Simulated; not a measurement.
# W2C2, PBE +U: a self-consistent calculation at fixed positions

Program: an electronic-structure code (development build), plane waves with its own PAW datasets. The cell is strained, with displaced atoms. It was generated, and needn't be a real material.

## Input

Lengths are in Å, energies in eV and positions fractional. Keys for the starting density, mixing and convergence are left out.

```yaml
crystal:
  lattice:
    - [2.959231, -0.002309, -0.0034]
    - [-1.484934, 2.557143, 2.894961]
    - [1.478297, -2.551453, 2.886512]
  atoms:
    - { symbol: W, position: [0.076879, 0.035914, 0.978613] }
    - { symbol: W, position: [0.059364, 0.536716, 0.527552] }
    - { symbol: C, position: [0.5715, 0.444073, 0.093755] }
    - { symbol: C, position: [0.632805, 0.867834, 0.600346] }
kpoints:
  mp_grid: { grid: [7, 5, 5], shift: [0.0, 0.5, 0.5] }
magnetization:
  spin_polarized: true
scf:
  occupations: { method: cold, width: 0.0211 }
hamiltonian:
  pseudopotentials: { kind: paw }
  xc: pbe
  hubbard:
    projectors: all-electron-ortho-atomic
    sites: [{ species: W, l: d, u_eff: 3.28 }]
basis:
  ecutwfc: 420
```

## Result

- Free energy: -21261.4895 eV per cell, -5315.3724 eV per atom (its zero depends on the PAW datasets)
- Energy extrapolated to zero smearing: -21261.4895 eV per cell
- Valence electrons: 36
- k-points at the start of the run: 88
- Spin: collinear, with every site's spin moment under 0.01 μB

Electrons near each atom are the smooth valence density's integral over a sphere (radii in Å: W 1.40, C 1.06). The spheres may overlap, only waves up to 11 Å⁻¹ are summed, and the values aren't ionic charges.

| Atom | Electrons |
|---|---|
| W 1 | 12.86 |
| W 2 | 13.18 |
| C 3 | 4.08 |
| C 4 | 4.19 |

Long-wave Fourier components of the smooth valence density, as its integral over the cell times exp(-iG·r), in electrons:

| h k l | d, Å | Re | Im |
|---|---|---|---|
| 0 1 0 | 3.831 | -0.77 | 1.21 |
| 0 0 1 | 3.824 | 0.13 | 2.95 |
| 0 1 1 | 2.891 | 8.99 | -3.38 |
| 1 -1 0 | 2.637 | 1.49 | -0.14 |
| 1 0 1 | 2.632 | -0.30 | 0.87 |
| 1 -1 1 | 2.562 | 10.7 | -5.97 |
| 1 0 0 | 2.559 | 7.58 | -2.76 |
| 0 1 -1 | 2.553 | 10.1 | -5.92 |
| 1 -2 0 | 1.920 | 7.54 | 1.89 |
| 1 -1 -1 | 1.917 | 8.45 | -2.39 |
| 0 2 0 | 1.915 | 7.02 | -1.28 |
| 1 1 1 | 1.915 | 7.23 | -5.64 |
| 1 0 2 | 1.915 | 6.69 | -1.00 |
| 0 0 2 | 1.912 | 7.48 | -2.32 |

This state isn't known to be the ground state.
